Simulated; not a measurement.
# O4In2Li2, r2SCAN: a self-consistent calculation at fixed positions

Program: an electronic-structure code (development build), plane waves with its own PAW datasets. The cell is a crystal's, with a point defect. It was generated, and needn't be a real material. It carries a charge of +2 e.

## Input

Lengths are in Å, energies in eV and positions fractional. Keys for the starting density, mixing and convergence are left out.

```yaml
crystal:
  lattice:
    - [-0.022783, 4.564239, -0.014123]
    - [4.40266, -0.022783, -0.0414]
    - [2.234138, 2.285807, -4.793493]
  atoms:
    - { symbol: O, position: [0.015266, 0.981287, 0.996608] }
    - { symbol: In, position: [0.778856, 0.27917, 0.490854] }
    - { symbol: Li, position: [0.527345, 0.497141, 0.998681] }
    - { symbol: Li, position: [0.232969, 0.757282, 0.52961] }
    - { symbol: O, position: [0.224965, 0.279704, 0.504061] }
    - { symbol: In, position: [0.033788, 0.537214, 0.994522] }
    - { symbol: O, position: [0.474576, 0.96673, 0.027827] }
    - { symbol: O, position: [0.805063, 0.765698, 0.4602] }
kpoints:
  mp_grid: { grid: [5, 5, 4], shift: [0.5, 0.5, 0.5] }
magnetization:
  spin_polarized: false
scf:
  occupations: { method: fermi_dirac }
  lower_state_search: "off"
hamiltonian:
  pseudopotentials: { kind: paw }
  xc: r2scan
total_charge: 2
basis:
  ecutwfc: 500
```

## Result

- Free energy: -13913.8512 eV per cell, -1739.2314 eV per atom (its zero depends on the PAW datasets)
- Energy extrapolated to zero smearing: -13913.7879 eV per cell
- Valence electrons: 54
- k-points at the start of the run: 50
- Spin: not polarised

Electrons near each atom are the smooth valence density's integral over a sphere (radii in Å: O 0.95, In 1.40, Li 1.40). The spheres may overlap, only waves up to 11 Å⁻¹ are summed, and the values aren't ionic charges.

| Atom | Electrons |
|---|---|
| O 1 | 5.29 |
| In 2 | 11.42 |
| Li 3 | 2.91 |
| Li 4 | 2.93 |
| O 5 | 5.43 |
| In 6 | 11.51 |
| O 7 | 5.24 |
| O 8 | 5.43 |

Long-wave Fourier components of the smooth valence density, as the integral over the cell of the density times exp(-iG·r), in electrons:

| h k l | d, Å | Re | Im |
|---|---|---|---|
| 0 0 1 | 4.765 | -0.16 | -1.94 |
| 1 0 1 | 4.127 | 4.73 | -8.60 |
| 1 0 0 | 4.106 | 11.4 | 3.79 |
| 0 1 1 | 4.025 | 1.53 | 9.55 |
| 0 1 0 | 3.968 | -3.00 | -3.07 |
| 1 -1 0 | 3.185 | -7.11 | -1.08 |
| 1 1 1 | 3.152 | -5.56 | 3.60 |
| 1 -1 -1 | 2.659 | -4.12 | -1.08 |
| 1 1 2 | 2.651 | -4.42 | 0.43 |
| 1 -1 1 | 2.637 | -4.43 | -1.34 |
| 1 0 2 | 2.615 | 4.67 | 4.69 |
| 1 1 0 | 2.608 | -3.76 | 0.71 |
| 1 0 -1 | 2.599 | -0.19 | -7.08 |
| 0 1 2 | 2.599 | -2.76 | -3.94 |

This state isn't known to be the ground state.
